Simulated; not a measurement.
# Ge2O4, a composed functional: a self-consistent calculation at fixed positions

Program: an electronic-structure code (development build), plane waves with its own PAW datasets. The cell matches entry 9006849 of the Crystallography Open Database, at 0.974 times its volume per atom.

## Input

Lengths are in Å, energies in eV and positions fractional. Keys for the starting density, mixing and convergence are left out.

```yaml
crystal:
  lattice:
    - [4.35809575, 0.0, 0.0]
    - [0.0, 4.35809575, 0.0]
    - [0.0, 0.0, 2.83753011]
  atoms:
    - { symbol: Ge, position: [0.0, 0.0, 0.0] }
    - { symbol: Ge, position: [0.5, 0.5, 0.5] }
    - { symbol: O, position: [0.3063, 0.3063, 0.0] }
    - { symbol: O, position: [0.1937, 0.8063, 0.5] }
    - { symbol: O, position: [0.6937, 0.6937, 0.0] }
    - { symbol: O, position: [0.8063, 0.1937, 0.5] }
kpoints:
  mp_grid: { grid: [4, 4, 6], shift: [0.0, 0.0, 0.0] }
magnetization:
  spin_polarized: false
scf:
  occupations: { method: fermi_dirac, width: 0.0581 }
  lower_state_search: "off"
hamiltonian:
  pseudopotentials: { kind: paw }
  xc: { exchange: { pbe: 0.37, b88: 0.63 }, correlation: pbe }
basis:
  ecutwfc: 420
```

## Result

- Free energy: -10874.7937 eV per cell, -1812.4656 eV per atom (its zero depends on the PAW datasets)
- Energy extrapolated to zero smearing: -10874.7937 eV per cell
- Valence electrons: 52
- k-points at the start of the run: 24
- Spin: not polarised

Electrons near each atom are the smooth valence density's integral over a sphere (radii in Å: Ge 1.40, O 0.95). The spheres may overlap, only waves up to 11 Å⁻¹ are summed, and the values aren't ionic charges.

| Atom | Electrons |
|---|---|
| Ge 1 | 14.74 |
| Ge 2 | 14.74 |
| O 3 | 5.88 |
| O 4 | 5.88 |
| O 5 | 5.88 |
| O 6 | 5.88 |

Long-wave Fourier components of the smooth valence density, as its integral over the cell times exp(-iG·r), in electrons:

| h k l | d, Å | Re | Im |
|---|---|---|---|
| 1 1 0 | 3.082 | 21.3 | 0.00 |
| 1 -1 0 | 3.082 | 21.3 | 0.00 |
| 0 1 1 | 2.378 | 11.3 | 0.00 |
| 0 1 -1 | 2.378 | 11.3 | 0.00 |
| 1 0 1 | 2.378 | 11.3 | 0.00 |
| 1 0 -1 | 2.378 | 11.3 | 0.00 |
| 0 2 0 | 2.179 | 5.39 | 0.00 |
| 2 0 0 | 2.179 | 5.39 | 0.00 |
| 1 1 1 | 2.087 | -11.5 | 0.00 |
| 1 1 -1 | 2.087 | -11.5 | 0.00 |
| 1 -1 1 | 2.087 | 11.5 | 0.00 |
| 1 -1 -1 | 2.087 | 11.5 | 0.00 |
| 1 2 0 | 1.949 | 7.26 | 0.00 |
| 1 -2 0 | 1.949 | -7.26 | 0.00 |

This state isn't known to be the ground state.
